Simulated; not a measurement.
# Ir2S4, PBE: a self-consistent calculation at fixed positions

Program: an electronic-structure code (development build), plane waves with its own PAW datasets. The cell is a known structure type with other elements put in, at an estimated volume. It was generated, and needn't be a real material.

## Input

Lengths are in Å, energies in eV and positions fractional. Keys for the starting density, mixing and convergence are left out.

```yaml
crystal:
  lattice:
    - [3.40507935, 0.0, 0.0]
    - [0.0, 4.5632821, 0.0]
    - [0.0, 0.0, 5.4433643]
  atoms:
    - { symbol: Ir, position: [0.0, 0.0, 0.0], spin: 1, spin_axis: [0.41394, 0.7226, 0.55362] }
    - { symbol: Ir, position: [0.5, 0.5, 0.5], spin: 1, spin_axis: [0.23663, 0.67166, -0.70206] }
    - { symbol: S, position: [0.0, 0.21, 0.37] }
    - { symbol: S, position: [0.5, 0.29, 0.87] }
    - { symbol: S, position: [0.0, 0.79, 0.63] }
    - { symbol: S, position: [0.5, 0.71, 0.13] }
kpoints:
  mp_grid: { grid: [5, 4, 4], shift: [0.0, 0.0, 0.5] }
magnetization:
  noncollinear: true
  spin_orbit: false
scf:
  occupations: { method: fermi_dirac }
hamiltonian:
  pseudopotentials: { kind: paw }
  xc: pbe
basis:
  ecutwfc: 420
```

## Result

- Free energy: -27479.0195 eV per cell, -4579.8366 eV per atom (its zero depends on the PAW datasets)
- Energy extrapolated to zero smearing: -27478.9634 eV per cell
- Valence electrons: 58
- k-points at the start of the run: 18
- Spin: spinor wavefunctions, with every site's spin moment under 0.01 μB

Electrons near each atom are the smooth valence density's integral over a sphere (radii in Å: Ir 1.40, S 1.32). The spheres may overlap, only waves up to 11 Å⁻¹ are summed, and the values aren't ionic charges.

| Atom | Electrons |
|---|---|
| Ir 1 | 16.81 |
| Ir 2 | 16.81 |
| S 3 | 5.91 |
| S 4 | 5.91 |
| S 5 | 5.91 |
| S 6 | 5.91 |

Long-wave Fourier components of the smooth valence density, as its integral over the cell times exp(-iG·r), in electrons:

| h k l | d, Å | Re | Im |
|---|---|---|---|
| 0 1 1 | 3.497 | 20.4 | 0.00 |
| 0 1 -1 | 3.497 | 20.4 | 0.00 |
| 1 0 1 | 2.887 | 12.5 | 0.00 |
| 1 0 -1 | 2.887 | 12.5 | 0.00 |
| 1 1 0 | 2.729 | 20.1 | 0.00 |
| 1 -1 0 | 2.729 | 20.1 | 0.00 |
| 0 0 2 | 2.722 | 17.5 | 0.00 |
| 1 1 1 | 2.440 | -4.71 | 0.00 |
| 1 1 -1 | 2.440 | 4.71 | 0.00 |
| 1 -1 1 | 2.440 | 4.71 | 0.00 |
| 1 -1 -1 | 2.440 | -4.71 | 0.00 |
| 0 1 2 | 2.337 | 5.71 | 0.00 |
| 0 1 -2 | 2.337 | -5.71 | 0.00 |
| 0 2 0 | 2.282 | 9.28 | 0.00 |

This state isn't known to be the ground state.
